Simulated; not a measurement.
# Se8TiSrZr2, PBE: a self-consistent calculation at fixed positions

Program: an electronic-structure code (development build), plane waves with its own PAW datasets. The cell is a crystal's, with a point defect. It was generated, and needn't be a real material.

## Input

Lengths are in Å, energies in eV and positions fractional. Keys for the starting density, mixing and convergence are left out.

```yaml
crystal:
  lattice:
    - [6.158813, -0.053992, 0.095609]
    - [-0.064949, 7.680249, 0.079189]
    - [0.097176, 0.066908, 6.290672]
  atoms:
    - { symbol: Se, position: [0.251147, 0.985821, 0.349529], spin: 0.0 }
    - { symbol: Se, position: [0.274584, 0.51628, 0.357789], spin: 0.0 }
    - { symbol: Se, position: [0.759255, 0.983463, 0.691941], spin: 0.0 }
    - { symbol: Se, position: [0.781496, 0.491183, 0.677632], spin: 0.0 }
    - { symbol: Ti, position: [0.023256, 0.997791, 0.994756], spin: 1.0 }
    - { symbol: Sr, position: [0.958453, 0.506467, 0.02399], spin: 0.0 }
    - { symbol: Se, position: [0.206504, 0.247792, 0.85675], spin: 0.0 }
    - { symbol: Se, position: [0.284961, 0.74634, 0.834913], spin: 0.0 }
    - { symbol: Se, position: [0.749284, 0.226365, 0.135707], spin: 0.0 }
    - { symbol: Se, position: [0.708329, 0.750429, 0.171339], spin: 0.0 }
    - { symbol: Zr, position: [0.989485, 0.274493, 0.458948], spin: 0.0 }
    - { symbol: Zr, position: [0.018193, 0.737896, 0.482267], spin: 0.0 }
kpoints:
  mp_grid: { grid: [3, 3, 3], shift: [0.0, 0.5, 0.0] }
magnetization:
  spin_polarized: true
scf:
  occupations: { method: fermi_dirac }
hamiltonian:
  pseudopotentials: { kind: paw }
  xc: pbe
total_charge: -1
basis:
  ecutwfc: 420
```

## Result

- Free energy: -58165.2445 eV per cell, -4847.1037 eV per atom (its zero depends on the PAW datasets)
- Energy extrapolated to zero smearing: -58165.1705 eV per cell
- Valence electrons: 175
- k-points at the start of the run: 14
- Spin: collinear, with every site's spin moment under 0.01 μB

Electrons near each atom are the smooth valence density's integral over a sphere (radii in Å: Se 1.40, Ti 1.40, Sr 1.40, Zr 1.40). The spheres may overlap, only waves up to 11 Å⁻¹ are summed, and the values aren't ionic charges.

| Atom | Electrons |
|---|---|
| Se 1 | 15.13 |
| Se 2 | 15.21 |
| Se 3 | 15.00 |
| Se 4 | 15.31 |
| Ti 5 | 10.91 |
| Sr 6 | 8.61 |
| Se 7 | 15.15 |
| Se 8 | 14.99 |
| Se 9 | 15.20 |
| Se 10 | 15.06 |
| Zr 11 | 10.07 |
| Zr 12 | 10.17 |

Long-wave Fourier components of the smooth valence density, as its integral over the cell times exp(-iG·r), in electrons:

| h k l | d, Å | Re | Im |
|---|---|---|---|
| 0 1 0 | 7.678 | 1.93 | 4.39 |
| 0 0 1 | 6.287 | 2.79 | -0.77 |
| 1 0 0 | 6.156 | 35.7 | 0.38 |
| 0 1 1 | 4.916 | 8.52 | -5.51 |
| 1 -1 0 | 4.845 | -3.25 | 8.86 |
| 0 1 -1 | 4.814 | 6.41 | -5.71 |
| 1 1 0 | 4.762 | 4.61 | -10.9 |
| 1 0 1 | 4.469 | -3.79 | 11.0 |
| 1 0 -1 | 4.332 | 0.53 | 2.12 |
| 1 1 1 | 3.866 | 3.64 | -7.35 |
| 1 -1 1 | 3.858 | 4.57 | 2.73 |
| 0 2 0 | 3.839 | -0.15 | -0.01 |
| 1 -1 -1 | 3.817 | 6.61 | 4.80 |
| 1 1 -1 | 3.729 | 1.42 | -4.02 |

This state isn't known to be the ground state.
